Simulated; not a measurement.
# PbTiS3, r2SCAN: a self-consistent calculation at fixed positions

Program: an electronic-structure code (development build), plane waves with its own PAW datasets. The cell is a known structure type with other elements put in, then strained and with its atoms displaced. It was generated, and needn't be a real material.

## Input

Lengths are in Å, energies in eV and positions fractional. Keys for the starting density, mixing and convergence are left out.

```yaml
crystal:
  lattice:
    - [4.569392, 0.010846, 0.012366]
    - [0.010846, 4.407276, -0.00367]
    - [0.012366, -0.00367, 4.505101]
  atoms:
    - { symbol: Pb, position: [0.998031, 0.009385, 0.984766] }
    - { symbol: Ti, position: [0.490354, 0.522339, 0.461504] }
    - { symbol: S, position: [0.516712, 0.504159, 0.999012] }
    - { symbol: S, position: [0.497757, 0.992701, 0.513651] }
    - { symbol: S, position: [0.978028, 0.507793, 0.490455] }
kpoints:
  mp_grid: { grid: [4, 4, 4], shift: [0.0, 0.5, 0.5] }
magnetization:
  spin_polarized: false
scf:
  occupations: { method: fermi_dirac, width: 0.0106 }
  lower_state_search: "off"
hamiltonian:
  pseudopotentials: { kind: paw }
  xc: r2scan
basis:
  ecutwfc: 500
```

## Result

- Free energy: -17146.0872 eV per cell, -3429.2174 eV per atom (its zero depends on the PAW datasets)
- Energy extrapolated to zero smearing: -17146.0872 eV per cell
- Valence electrons: 44
- k-points at the start of the run: 32
- Spin: not polarised

Electrons near each atom are the smooth valence density's integral over a sphere (radii in Å: Pb 1.40, Ti 1.40, S 1.32). The spheres may overlap, only waves up to 11 Å⁻¹ are summed, and the values aren't ionic charges.

| Atom | Electrons |
|---|---|
| Pb 1 | 11.75 |
| Ti 2 | 11.92 |
| S 3 | 5.63 |
| S 4 | 5.67 |
| S 5 | 5.56 |

Long-wave Fourier components of the smooth valence density, as its integral over the cell times exp(-iG·r), in electrons:

| h k l | d, Å | Re | Im |
|---|---|---|---|
| 1 0 0 | 4.569 | -3.42 | 0.53 |
| 0 0 1 | 4.505 | -3.16 | -1.17 |
| 0 1 0 | 4.407 | -3.29 | 1.23 |
| 1 0 1 | 3.217 | 12.2 | 2.68 |
| 1 0 -1 | 3.199 | 12.4 | -1.70 |
| 1 1 0 | 3.180 | 12.4 | -1.84 |
| 1 -1 0 | 3.164 | 12.3 | 1.42 |
| 0 1 -1 | 3.153 | 11.8 | -4.70 |
| 0 1 1 | 3.148 | 12.3 | 1.26 |
| 1 1 1 | 2.601 | 6.01 | -0.71 |
| 1 -1 1 | 2.596 | 6.40 | -1.66 |
| 1 1 -1 | 2.595 | 6.17 | 1.32 |
| 1 -1 -1 | 2.583 | 5.84 | 0.33 |
| 2 0 0 | 2.285 | 15.1 | 0.92 |

This state isn't known to be the ground state.
